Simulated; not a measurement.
# La4S3O4, PBE: a self-consistent calculation at fixed positions

Program: an electronic-structure code (development build), plane waves with its own PAW datasets. The cell is a known structure type with other elements put in, then strained and with its atoms displaced. It was generated, and needn't be a real material.

## Input

Lengths are in Å, energies in eV and positions fractional. Keys for the starting density, mixing and convergence are left out.

```yaml
crystal:
  lattice:
    - [-8.574139, -0.086638, 0.042811]
    - [-0.041347, -4.106643, -0.000762]
    - [-0.012173, 2.054546, 6.711292]
  atoms:
    - { symbol: La, position: [0.005912, 0.032428, 0.989354] }
    - { symbol: La, position: [0.505834, 0.064463, 0.077332] }
    - { symbol: La, position: [0.74371, 0.724999, 0.395752] }
    - { symbol: La, position: [0.221823, 0.652338, 0.292095] }
    - { symbol: S, position: [0.652599, 0.342652, 0.709222] }
    - { symbol: S, position: [0.370827, 0.340513, 0.716626] }
    - { symbol: S, position: [0.98453, 0.344138, 0.653591] }
    - { symbol: O, position: [0.748033, 0.111493, 0.195774] }
    - { symbol: O, position: [0.228164, 0.107074, 0.200449] }
    - { symbol: O, position: [0.000904, 0.575115, 0.179253] }
    - { symbol: O, position: [0.483508, 0.64801, 0.202069] }
kpoints:
  mp_grid: { grid: [2, 5, 3], shift: [0.0, 0.5, 0.5] }
magnetization:
  spin_polarized: false
scf:
  occupations: { method: fermi_dirac }
  lower_state_search: "off"
hamiltonian:
  pseudopotentials: { kind: paw }
  xc: pbe
basis:
  ecutwfc: 420
```

## Result

- Free energy: -29994.2023 eV per cell, -2726.7457 eV per atom (its zero depends on the PAW datasets)
- Energy extrapolated to zero smearing: -29994.2019 eV per cell
- Valence electrons: 86
- k-points at the start of the run: 16
- Spin: not polarised

Electrons near each atom are the smooth valence density's integral over a sphere (radii in Å: La 1.40, S 1.32, O 0.95). The spheres may overlap, only waves up to 11 Å⁻¹ are summed, and the values aren't ionic charges.

| Atom | Electrons |
|---|---|
| La 1 | 8.24 |
| La 2 | 8.45 |
| La 3 | 8.14 |
| La 4 | 8.73 |
| S 5 | 5.20 |
| S 6 | 5.12 |
| S 7 | 5.23 |
| O 8 | 5.69 |
| O 9 | 5.82 |
| O 10 | 5.78 |
| O 11 | 5.77 |

Long-wave Fourier components of the smooth valence density, as its integral over the cell times exp(-iG·r), in electrons:

| h k l | d, Å | Re | Im |
|---|---|---|---|
| 1 0 0 | 8.572 | 0.61 | 0.51 |
| 0 0 1 | 6.711 | 9.62 | -24.3 |
| 1 0 1 | 5.310 | -3.56 | -3.91 |
| 1 0 -1 | 5.259 | 4.06 | -5.13 |
| 2 0 0 | 4.286 | 2.90 | -3.05 |
| 0 1 -1 | 3.927 | -1.91 | -1.08 |
| 0 1 0 | 3.926 | 0.85 | -2.50 |
| 2 0 1 | 3.629 | 10.8 | 7.24 |
| 1 1 0 | 3.600 | -0.58 | 2.21 |
| 2 0 -1 | 3.596 | 17.8 | -7.90 |
| 1 1 -1 | 3.593 | 2.07 | -1.90 |
| 1 -1 1 | 3.548 | 2.40 | 4.49 |
| 1 -1 0 | 3.540 | -1.18 | 1.95 |
| 0 0 2 | 3.355 | -17.0 | -14.6 |

This state isn't known to be the ground state.
